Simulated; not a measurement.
# VF3Na, r2SCAN50: a self-consistent calculation at fixed positions

Program: an electronic-structure code (development build), plane waves with its own PAW datasets. The cell is a known structure type with other elements put in, then strained and with its atoms displaced. It was generated, and needn't be a real material.

## Input

Lengths are in Å, energies in eV and positions fractional. Keys for the starting density, mixing and convergence are left out.

```yaml
crystal:
  lattice:
    - [3.779184, -0.109008, -0.078514]
    - [-0.109008, 3.906228, 0.045395]
    - [-0.078514, 0.045395, 3.857187]
  atoms:
    - { symbol: V, position: [0.480311, 0.470773, 0.457816], spin: 2.0 }
    - { symbol: F, position: [0.524795, 0.513914, 0.029214] }
    - { symbol: F, position: [0.015815, 0.556628, 0.483964] }
    - { symbol: F, position: [0.489451, 0.961803, 0.508268] }
    - { symbol: Na, position: [0.000123, 0.989382, 0.999796] }
kpoints:
  mp_grid: { grid: [5, 5, 5], shift: [0, 0, 0] }
magnetization:
  spin_polarized: true
scf:
  occupations: { method: fermi_dirac, width: 0.0229 }
hamiltonian:
  pseudopotentials: { kind: paw }
  xc: r2scan50
basis:
  ecutwfc: 500
```

## Result

- Free energy: -6834.8412 eV per cell, -1366.9682 eV per atom (its zero depends on the PAW datasets)
- Energy extrapolated to zero smearing: -6834.8412 eV per cell
- Valence electrons: 43
- k-points at the start of the run: 63
- Spin: collinear
- Total spin moment of the cell: about 3.0 μB

Electrons near each atom are the smooth valence density's integral over a sphere (radii in Å: V 1.40, F 0.96, Na 1.40). The spheres may overlap, only waves up to 11 Å⁻¹ are summed, and the values aren't ionic charges. The spin moments are the program's own, from other spheres that don't overlap.

| Atom | Electrons | Spin moment, μB |
|---|---|---|
| V 1 | 13.88 | 1.86 |
| F 2 | 6.96 | 0.06 |
| F 3 | 6.90 | 0.04 |
| F 4 | 6.87 | 0.04 |
| Na 5 | 8.16 | 0.00 |

Long-wave Fourier components of the smooth valence density, as its integral over the cell times exp(-iG·r), in electrons:

| h k l | d, Å | Re | Im |
|---|---|---|---|
| 0 1 0 | 3.901 | -8.31 | 2.89 |
| 0 0 1 | 3.854 | -8.39 | -3.95 |
| 1 0 0 | 3.772 | -8.41 | -1.25 |
| 1 -1 0 | 2.791 | 9.38 | -1.75 |
| 0 1 1 | 2.772 | 8.40 | 3.04 |
| 1 0 -1 | 2.752 | 9.08 | 0.41 |
| 0 1 -1 | 2.712 | 8.67 | -4.54 |
| 1 0 1 | 2.643 | 8.53 | 4.73 |
| 1 1 0 | 2.639 | 9.05 | 2.26 |
| 1 -1 -1 | 2.311 | 13.2 | 2.52 |
| 1 -1 1 | 2.213 | 12.2 | -2.30 |
| 1 1 -1 | 2.191 | 11.5 | -0.98 |
| 1 1 1 | 2.164 | 12.6 | -5.37 |
| 0 2 0 | 1.950 | 20.9 | 1.36 |

This state isn't known to be the ground state. A hybrid can settle in a wrong state on a partly filled d or f shell, so these values are doubtful.
